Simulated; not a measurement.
# HSnGaCa, PBE: a self-consistent calculation at fixed positions

Program: an electronic-structure code (development build), plane waves with its own PAW datasets. The cell is strained, with displaced atoms. It was generated, and needn't be a real material.

## Input

Lengths are in Å, energies in eV and positions fractional. Keys for the starting density, mixing and convergence are left out.

```yaml
crystal:
  lattice:
    - [2.130819, 3.700576, 0.00232]
    - [-2.13981, 3.705768, -0.000786]
    - [0.003519, 0.001003, 4.841277]
  atoms:
    - { symbol: H, position: [0.663408, 0.661673, 0.942778] }
    - { symbol: Sn, position: [0.325635, 0.329633, 0.464545] }
    - { symbol: Ga, position: [0.698669, 0.634909, 0.644921] }
    - { symbol: Ca, position: [0.990004, 0.991905, 0.020513] }
kpoints:
  mp_grid: { grid: [5, 5, 4], shift: [0.5, 0.0, 0.0] }
magnetization:
  spin_polarized: false
scf:
  occupations: { method: cold, width: 0.0278 }
  lower_state_search: "off"
hamiltonian:
  pseudopotentials: { kind: paw }
  xc: pbe
basis:
  ecutwfc: 420
```

## Result

- Free energy: -11640.9580 eV per cell, -2910.2395 eV per atom (its zero depends on the PAW datasets)
- Energy extrapolated to zero smearing: -11640.9580 eV per cell
- Valence electrons: 38
- k-points at the start of the run: 51
- Spin: not polarised

Electrons near each atom are the smooth valence density's integral over a sphere (radii in Å: H 0.66, Sn 1.40, Ga 1.40, Ca 1.40). The spheres may overlap, only waves up to 11 Å⁻¹ are summed, and the values aren't ionic charges.

| Atom | Electrons |
|---|---|
| H 1 | 0.76 |
| Sn 2 | 12.46 |
| Ga 3 | 12.55 |
| Ca 4 | 8.44 |

Long-wave Fourier components of the smooth valence density, as its integral over the cell times exp(-iG·r), in electrons:

| h k l | d, Å | Re | Im |
|---|---|---|---|
| 0 0 1 | 4.841 | -9.30 | 5.62 |
| 0 1 0 | 3.704 | -5.24 | 0.09 |
| 1 1 0 | 3.703 | -4.38 | -0.69 |
| 1 0 0 | 3.696 | -1.55 | 2.07 |
| 0 1 -1 | 2.943 | 19.6 | 8.20 |
| 1 1 1 | 2.942 | 20.2 | -5.00 |
| 1 1 -1 | 2.941 | 4.32 | 1.70 |
| 0 1 1 | 2.940 | 5.41 | -1.11 |
| 1 0 1 | 2.940 | 1.90 | 0.37 |
| 1 0 -1 | 2.936 | 18.9 | 4.83 |
| 0 0 2 | 2.421 | 8.81 | -5.69 |
| 1 2 0 | 2.140 | 17.2 | 2.65 |
| 1 -1 0 | 2.135 | 16.8 | -2.65 |
| 2 1 0 | 2.135 | 17.1 | -0.06 |

This state isn't known to be the ground state.
